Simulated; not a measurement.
# Ca4OSb2, LDA with spin-orbit coupling: a self-consistent calculation at fixed positions

Program: an electronic-structure code (development build), plane waves with its own PAW datasets. The cell matches entry 7221475 of the Crystallography Open Database, at 0.976 times its volume per atom.

## Input

Lengths are in Å, energies in eV and positions fractional. Keys for the starting density, mixing and convergence are left out.

```yaml
crystal:
  lattice:
    - [-2.31951193, 2.31951193, 8.10465339]
    - [2.31951193, -2.31951193, 8.10465339]
    - [2.31951193, 2.31951193, -8.10465339]
  atoms:
    - { symbol: Ca, position: [0.5, 0.0, 0.5] }
    - { symbol: Ca, position: [0.0, 0.5, 0.5] }
    - { symbol: Ca, position: [0.3332, 0.3332, 0.0] }
    - { symbol: Ca, position: [0.6668, 0.6668, 0.0] }
    - { symbol: O, position: [0.5, 0.5, 0.0] }
    - { symbol: Sb, position: [0.1387, 0.1387, 0.0] }
    - { symbol: Sb, position: [0.8613, 0.8613, 0.0] }
kpoints:
  mp_grid: { grid: [4, 4, 6], shift: [0.5, 0.5, 0.0] }
magnetization:
  noncollinear: true
  spin_orbit: true
scf:
  occupations: { method: fermi_dirac }
hamiltonian:
  pseudopotentials: { kind: paw_fr }
  xc: lda
basis:
  ecutwfc: 420
```

## Result

- Free energy: -20331.8094 eV per cell, -2904.5442 eV per atom (its zero depends on the PAW datasets)
- Energy extrapolated to zero smearing: -20331.8091 eV per cell
- Valence electrons: 76
- k-points at the start of the run: 32
- Spin: spinor wavefunctions, with every site's spin moment under 0.01 μB

Electrons near each atom are the smooth valence density's integral over a sphere (radii in Å: Ca 1.40, O 0.95, Sb 1.40). The spheres may overlap, only waves up to 11 Å⁻¹ are summed, and the values aren't ionic charges.

| Atom | Electrons |
|---|---|
| Ca 1 | 8.63 |
| Ca 2 | 8.63 |
| Ca 3 | 8.40 |
| Ca 4 | 8.40 |
| O 5 | 5.61 |
| Sb 6 | 13.29 |
| Sb 7 | 13.29 |

Long-wave Fourier components of the smooth valence density, as its integral over the cell times exp(-iG·r), in electrons:

| h k l | d, Å | Re | Im |
|---|---|---|---|
| 1 1 -1 | 8.105 | 10.1 | 0.00 |
| 0 1 0 | 4.460 | 2.38 | 0.00 |
| 0 1 -1 | 4.460 | 2.38 | 0.00 |
| 1 0 0 | 4.460 | 2.38 | 0.00 |
| 1 0 -1 | 4.460 | 2.38 | 0.00 |
| 2 2 -2 | 4.052 | -8.59 | 0.00 |
| 1 2 -2 | 3.520 | -9.88 | 0.00 |
| 1 2 -1 | 3.520 | -9.88 | 0.00 |
| 2 1 -2 | 3.520 | -9.88 | 0.00 |
| 2 1 -1 | 3.520 | -9.88 | 0.00 |
| 0 0 1 | 3.280 | 23.9 | 0.00 |
| 1 -1 0 | 3.280 | 23.9 | 0.00 |
| 0 2 -1 | 3.041 | -15.5 | 0.00 |
| 1 1 0 | 3.041 | -15.5 | 0.00 |

This state isn't known to be the ground state.
